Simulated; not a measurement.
# PaO2, PBE: a self-consistent calculation at fixed positions

Program: an electronic-structure code (development build), plane waves with its own PAW datasets. The cell matches entry 1539308 of the Crystallography Open Database, at 0.982 times its volume per atom.

## Input

Lengths are in Å, energies in eV and positions fractional. Keys for the starting density, mixing and convergence are left out.

```yaml
crystal:
  lattice:
    - [0.0, 2.742238, 2.742238]
    - [2.742238, 0.0, 2.742238]
    - [2.742238, 2.742238, 0.0]
  atoms:
    - { symbol: Pa, position: [0.0, 0.0, 0.0] }
    - { symbol: O, position: [0.25, 0.25, 0.25] }
    - { symbol: O, position: [0.75, 0.75, 0.75] }
kpoints:
  mp_grid: { grid: [6, 6, 6], shift: [0.0, 0.0, 0.0] }
magnetization:
  spin_polarized: false
scf:
  occupations: { method: fermi_dirac, width: 0.0155 }
  lower_state_search: "off"
hamiltonian:
  pseudopotentials: { kind: paw }
  xc: pbe
basis:
  ecutwfc: 420
```

## Result

- Free energy: -14788.4029 eV per cell, -4929.4676 eV per atom (its zero depends on the PAW datasets)
- Energy extrapolated to zero smearing: -14788.4018 eV per cell
- Valence electrons: 25
- k-points at the start of the run: 16
- Spin: not polarised

Electrons near each atom are the smooth valence density's integral over a sphere (radii in Å: Pa 1.40, O 0.95). The spheres may overlap, only waves up to 11 Å⁻¹ are summed, and the values aren't ionic charges.

| Atom | Electrons |
|---|---|
| Pa 1 | 9.78 |
| O 2 | 5.74 |
| O 3 | 5.74 |

Long-wave Fourier components of the smooth valence density, as its integral over the cell times exp(-iG·r), in electrons:

| h k l | d, Å | Re | Im |
|---|---|---|---|
| 0 0 1 | 3.167 | 5.20 | 0.00 |
| 0 1 0 | 3.167 | 5.20 | 0.00 |
| 1 0 0 | 3.167 | 5.20 | 0.00 |
| 1 1 1 | 3.167 | 5.20 | 0.00 |
| 0 1 1 | 2.742 | -4.45 | 0.00 |
| 1 0 1 | 2.742 | -4.45 | 0.00 |
| 1 1 0 | 2.742 | -4.45 | 0.00 |
| 1 2 1 | 1.939 | 7.33 | 0.00 |
| 2 1 1 | 1.939 | 7.33 | 0.00 |
| 0 1 -1 | 1.939 | 7.33 | 0.00 |
| 1 0 -1 | 1.939 | 7.33 | 0.00 |
| 1 1 2 | 1.939 | 7.33 | 0.00 |
| 1 -1 0 | 1.939 | 7.33 | 0.00 |
| 0 1 2 | 1.654 | 0.64 | 0.00 |

This state isn't known to be the ground state.
